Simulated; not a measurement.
# K2As2Sn2, PBE: a self-consistent calculation at fixed positions

Program: an electronic-structure code (development build), plane waves with its own PAW datasets. The cell is strained, with displaced atoms. It was generated, and needn't be a real material.

## Input

Lengths are in Å, energies in eV and positions fractional. Keys for the starting density, mixing and convergence are left out.

```yaml
crystal:
  lattice:
    - [4.158087, 0.178047, 0.016651]
    - [-1.92485, 3.36038, 0.002108]
    - [0.052125, 0.037714, 12.497404]
  atoms:
    - { symbol: K, position: [0.335184, 0.654544, 0.003325] }
    - { symbol: K, position: [0.667464, 0.325826, 0.499668] }
    - { symbol: As, position: [0.32662, 0.681466, 0.678104] }
    - { symbol: As, position: [0.699824, 0.372777, 0.166152] }
    - { symbol: Sn, position: [0.991976, 0.020134, 0.282121] }
    - { symbol: Sn, position: [0.985095, 0.00212, 0.772857] }
kpoints:
  mp_grid: { grid: [5, 5, 2], shift: [0.5, 0.5, 0.5] }
magnetization:
  spin_polarized: false
scf:
  occupations: { method: fermi_dirac }
  lower_state_search: "off"
hamiltonian:
  pseudopotentials: { kind: paw }
  xc: pbe
basis:
  ecutwfc: 420
```

## Result

- Free energy: -24838.1945 eV per cell, -4139.6991 eV per atom (its zero depends on the PAW datasets)
- Energy extrapolated to zero smearing: -24838.1932 eV per cell
- Valence electrons: 76
- k-points at the start of the run: 25
- Spin: not polarised

Electrons near each atom are the smooth valence density's integral over a sphere (radii in Å: K 1.40, As 1.40, Sn 1.40). The spheres may overlap, only waves up to 11 Å⁻¹ are summed, and the values aren't ionic charges.

| Atom | Electrons |
|---|---|
| K 1 | 7.88 |
| K 2 | 7.87 |
| As 3 | 14.18 |
| As 4 | 14.08 |
| Sn 5 | 12.23 |
| Sn 6 | 12.32 |

Long-wave Fourier components of the smooth valence density, as the integral over the cell of the density times exp(-iG·r), in electrons:

| h k l | d, Å | Re | Im |
|---|---|---|---|
| 0 0 1 | 12.497 | 0.21 | 0.45 |
| 0 0 2 | 6.248 | -22.6 | -14.5 |
| 0 0 3 | 4.166 | 1.21 | -3.95 |
| 1 0 0 | 3.696 | 4.34 | 2.12 |
| 1 0 1 | 3.554 | 17.6 | -1.71 |
| 1 0 -1 | 3.535 | -17.7 | 1.33 |
| 0 1 0 | 3.440 | 0.14 | 0.50 |
| 1 -1 0 | 3.421 | 0.73 | 1.94 |
| 0 1 1 | 3.321 | -19.3 | 4.16 |
| 0 1 -1 | 3.312 | 13.5 | -1.22 |
| 1 -1 1 | 3.303 | -14.7 | -0.47 |
| 1 -1 -1 | 3.297 | 15.8 | 2.25 |
| 1 0 2 | 3.195 | -16.1 | 12.5 |
| 1 0 -2 | 3.168 | -17.4 | -12.9 |

This state isn't known to be the ground state.
